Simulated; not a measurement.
# Se4Cl4Hg6, r2SCAN: a self-consistent calculation at fixed positions

Program: an electronic-structure code (development build), plane waves with its own PAW datasets. The cell is strained, with displaced atoms. It was generated, and needn't be a real material.

## Input

Lengths are in Å, energies in eV and positions fractional. Keys for the starting density, mixing and convergence are left out.

```yaml
crystal:
  lattice:
    - [-4.637471, 4.61678, 4.611872]
    - [4.620823, -4.622028, 4.600471]
    - [4.59421, 4.578766, -4.61712]
  atoms:
    - { symbol: Se, position: [0.550513, 0.542183, 0.540906] }
    - { symbol: Se, position: [0.498125, 0.001735, 0.951985] }
    - { symbol: Se, position: [0.949961, 0.497226, 0.007319] }
    - { symbol: Se, position: [0.996793, 0.957721, 0.507934] }
    - { symbol: Cl, position: [0.043278, 0.03532, 0.026753] }
    - { symbol: Cl, position: [0.491691, 0.999283, 0.468971] }
    - { symbol: Cl, position: [0.47913, 0.506787, 0.006809] }
    - { symbol: Cl, position: [0.000742, 0.461459, 0.494925] }
    - { symbol: Hg, position: [0.247623, 0.566945, 0.311159] }
    - { symbol: Hg, position: [0.755547, 0.954981, 0.200279] }
    - { symbol: Hg, position: [0.302709, 0.24676, 0.556911] }
    - { symbol: Hg, position: [0.193091, 0.750717, 0.944656] }
    - { symbol: Hg, position: [0.548304, 0.300808, 0.241698] }
    - { symbol: Hg, position: [0.941861, 0.187944, 0.740082] }
kpoints:
  mp_grid: { grid: [3, 3, 3], shift: [0.0, 0.5, 0.0] }
magnetization:
  spin_polarized: false
scf:
  occupations: { method: cold, width: 0.0327 }
  lower_state_search: "off"
hamiltonian:
  pseudopotentials: { kind: paw }
  xc: r2scan
basis:
  ecutwfc: 500
```

## Result

- Free energy: -109221.3078 eV per cell, -7801.5220 eV per atom (its zero depends on the PAW datasets)
- Energy extrapolated to zero smearing: -109221.3078 eV per cell
- Valence electrons: 212
- k-points at the start of the run: 14
- Spin: not polarised

Electrons near each atom are the smooth valence density's integral over a sphere (radii in Å: Se 1.40, Cl 1.28, Hg 1.40). The spheres may overlap, only waves up to 11 Å⁻¹ are summed, and the values aren't ionic charges.

| Atom | Electrons |
|---|---|
| Se 1 | 14.99 |
| Se 2 | 15.02 |
| Se 3 | 14.98 |
| Se 4 | 15.08 |
| Cl 5 | 6.17 |
| Cl 6 | 6.18 |
| Cl 7 | 6.17 |
| Cl 8 | 6.17 |
| Hg 9 | 18.54 |
| Hg 10 | 18.52 |
| Hg 11 | 18.51 |
| Hg 12 | 18.50 |
| Hg 13 | 18.56 |
| Hg 14 | 18.56 |

Long-wave Fourier components of the smooth valence density, as its integral over the cell times exp(-iG·r), in electrons:

| h k l | d, Å | Re | Im |
|---|---|---|---|
| 1 -1 0 | 6.540 | -0.87 | 13.7 |
| 1 0 -1 | 6.527 | -1.80 | -15.7 |
| 0 1 -1 | 6.512 | -0.79 | 13.2 |
| 1 0 0 | 6.504 | 0.80 | -15.5 |
| 0 1 0 | 6.503 | 2.44 | -16.5 |
| 0 0 1 | 6.479 | -1.44 | -15.8 |
| 1 -1 -1 | 4.607 | -54.6 | -5.99 |
| 1 1 -1 | 4.606 | -54.3 | 0.25 |
| 1 -1 1 | 4.598 | -54.4 | -0.89 |
| 2 -1 -1 | 3.776 | -17.8 | 21.5 |
| 2 -1 0 | 3.769 | -17.2 | 32.6 |
| 2 0 -1 | 3.769 | 15.9 | -28.4 |
| 1 -2 0 | 3.768 | 17.4 | 32.2 |
| 1 -2 1 | 3.767 | -15.1 | -30.7 |

This state isn't known to be the ground state.
